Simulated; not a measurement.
# La2O2Te, PBE: a self-consistent calculation at fixed positions

Program: an electronic-structure code (development build), plane waves with its own PAW datasets. The cell is a slab in vacuum. It was generated, and needn't be a real material.

## Input

Lengths are in Å, energies in eV and positions fractional. Keys for the starting density, mixing and convergence are left out.

```yaml
crystal:
  lattice:
    - [4.036858, 0.0, 0.0]
    - [-0.000418, 3.995392, 0.0]
    - [0.0, 0.0, 22.14592668]
  atoms:
    - { symbol: La, position: [0.467687, 0.428417, 0.3924055] }
    - { symbol: La, position: [0.950893, 0.962621, 0.50449776] }
    - { symbol: O, position: [0.921601, 0.436246, 0.45307173] }
    - { symbol: O, position: [0.419429, 0.909874, 0.44196921] }
    - { symbol: Te, position: [0.45961, 0.427484, 0.6075945] }
kpoints:
  mp_grid: { grid: [5, 5, 1], shift: [0.5, 0.0, 0.0] }
magnetization:
  spin_polarized: false
scf:
  occupations: { method: fermi_dirac }
hamiltonian:
  pseudopotentials: { kind: paw }
  xc: pbe
basis:
  ecutwfc: 420
```

## Result

- Free energy: -20621.9286 eV per cell, -4124.3857 eV per atom (its zero depends on the PAW datasets)
- Energy extrapolated to zero smearing: -20621.8695 eV per cell
- Valence electrons: 50
- k-points at the start of the run: 13
- Spin: not polarised

Electrons near each atom are the smooth valence density's integral over a sphere (radii in Å: La 1.40, O 0.95, Te 1.40). The spheres may overlap, only waves up to 11 Å⁻¹ are summed, and the values aren't ionic charges.

| Atom | Electrons |
|---|---|
| La 1 | 8.34 |
| La 2 | 8.29 |
| O 3 | 5.74 |
| O 4 | 5.72 |
| Te 5 | 13.97 |

Long-wave Fourier components of the smooth valence density, as its integral over the cell times exp(-iG·r), in electrons:

| h k l | d, Å | Re | Im |
|---|---|---|---|
| 0 0 1 | 22.146 | -42.8 | -0.30 |
| 0 0 2 | 11.073 | 24.8 | 1.41 |
| 0 0 3 | 7.382 | -5.01 | -3.93 |
| 0 0 4 | 5.537 | -8.59 | 7.59 |
| 0 0 5 | 4.429 | 12.6 | -11.0 |
| 1 0 0 | 4.037 | -11.3 | -2.36 |
| 0 1 0 | 3.995 | -10.3 | -5.52 |
| 1 0 1 | 3.971 | 8.32 | -1.60 |
| 1 0 -1 | 3.971 | 6.62 | 4.40 |
| 0 1 1 | 3.932 | 8.92 | 0.68 |
| 0 1 -1 | 3.932 | 5.00 | 7.13 |
| 1 0 2 | 3.793 | 0.82 | 5.50 |
| 1 0 -2 | 3.793 | 3.33 | -3.54 |
| 0 1 2 | 3.758 | -1.77 | 4.93 |

This state isn't known to be the ground state.
